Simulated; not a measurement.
# AuDy2Pb4Al6, r2SCAN: a self-consistent calculation at fixed positions

Program: an electronic-structure code (development build), plane waves with its own PAW datasets. The cell is a known structure type with other elements put in, at an estimated volume. It was generated, and needn't be a real material.

## Input

Lengths are in Å, energies in eV and positions fractional. Keys for the starting density, mixing and convergence are left out.

```yaml
crystal:
  lattice:
    - [4.54095, 0.0, 0.0]
    - [-2.270475, 3.932586, 0.0]
    - [-2.270475, 1.310862, 18.166261]
  atoms:
    - { symbol: Au, position: [0.0, 0.0, 0.0] }
    - { symbol: Dy, position: [0.43427, 0.56573, 0.30291] }
    - { symbol: Dy, position: [0.56573, 0.43427, 0.69709] }
    - { symbol: Pb, position: [0.135, 0.865, 0.405] }
    - { symbol: Pb, position: [0.865, 0.135, 0.595] }
    - { symbol: Pb, position: [0.73423, 0.26577, 0.20259] }
    - { symbol: Pb, position: [0.26577, 0.73423, 0.79741] }
    - { symbol: Al, position: [0.68283, 0.31717, 0.04839] }
    - { symbol: Al, position: [0.31717, 0.68283, 0.95161] }
    - { symbol: Al, position: [0.0517, 0.9483, 0.1551] }
    - { symbol: Al, position: [0.9483, 0.0517, 0.8449] }
    - { symbol: Al, position: [0.81459, 0.18541, 0.44367] }
    - { symbol: Al, position: [0.18541, 0.81459, 0.55633] }
kpoints:
  mp_grid: { grid: [5, 5, 1], shift: [0.0, 0.0, 0.0] }
magnetization:
  spin_polarized: false
scf:
  occupations: { method: fermi_dirac }
  lower_state_search: standard
hamiltonian:
  pseudopotentials: { kind: paw }
  xc: r2scan
basis:
  ecutwfc: 500
```

## Result

- Free energy: -85318.5030 eV per cell, -6562.9618 eV per atom (its zero depends on the PAW datasets)
- Energy extrapolated to zero smearing: -85318.1386 eV per cell
- Valence electrons: 133
- k-points at the start of the run: 9
- Spin: not polarised

Electrons near each atom are the smooth valence density's integral over a sphere (radii in Å: Au 1.40, Dy 1.40, Pb 1.40, Al 1.40). The spheres may overlap, only waves up to 11 Å⁻¹ are summed, and the values aren't ionic charges.

| Atom | Electrons |
|---|---|
| Au 1 | 17.94 |
| Dy 2 | 17.80 |
| Dy 3 | 17.80 |
| Pb 4 | 12.38 |
| Pb 5 | 12.38 |
| Pb 6 | 12.35 |
| Pb 7 | 12.35 |
| Al 8 | 1.85 |
| Al 9 | 1.85 |
| Al 10 | 1.91 |
| Al 11 | 1.91 |
| Al 12 | 2.02 |
| Al 13 | 2.02 |

Long-wave Fourier components of the smooth valence density, as its integral over the cell times exp(-iG·r), in electrons:

| h k l | d, Å | Re | Im |
|---|---|---|---|
| 0 0 1 | 18.166 | -5.43 | 0.00 |
| 0 0 2 | 9.083 | -17.3 | 0.00 |
| 0 0 3 | 6.055 | 29.4 | 0.00 |
| 0 0 4 | 4.542 | 14.7 | 0.00 |
| 0 1 0 | 3.922 | -0.08 | 0.00 |
| 1 0 0 | 3.922 | -0.08 | 0.00 |
| 1 -1 -1 | 3.922 | -0.10 | 0.00 |
| 0 1 1 | 3.892 | 11.9 | 0.00 |
| 1 0 -1 | 3.892 | 11.9 | 0.00 |
| 1 -1 0 | 3.892 | 11.9 | 0.00 |
| 0 1 -1 | 3.778 | 10.9 | 0.00 |
| 1 0 1 | 3.778 | 10.9 | 0.00 |
| 1 -1 -2 | 3.778 | 10.9 | 0.00 |
| 0 1 2 | 3.699 | 10.3 | 0.00 |

This state isn't known to be the ground state.
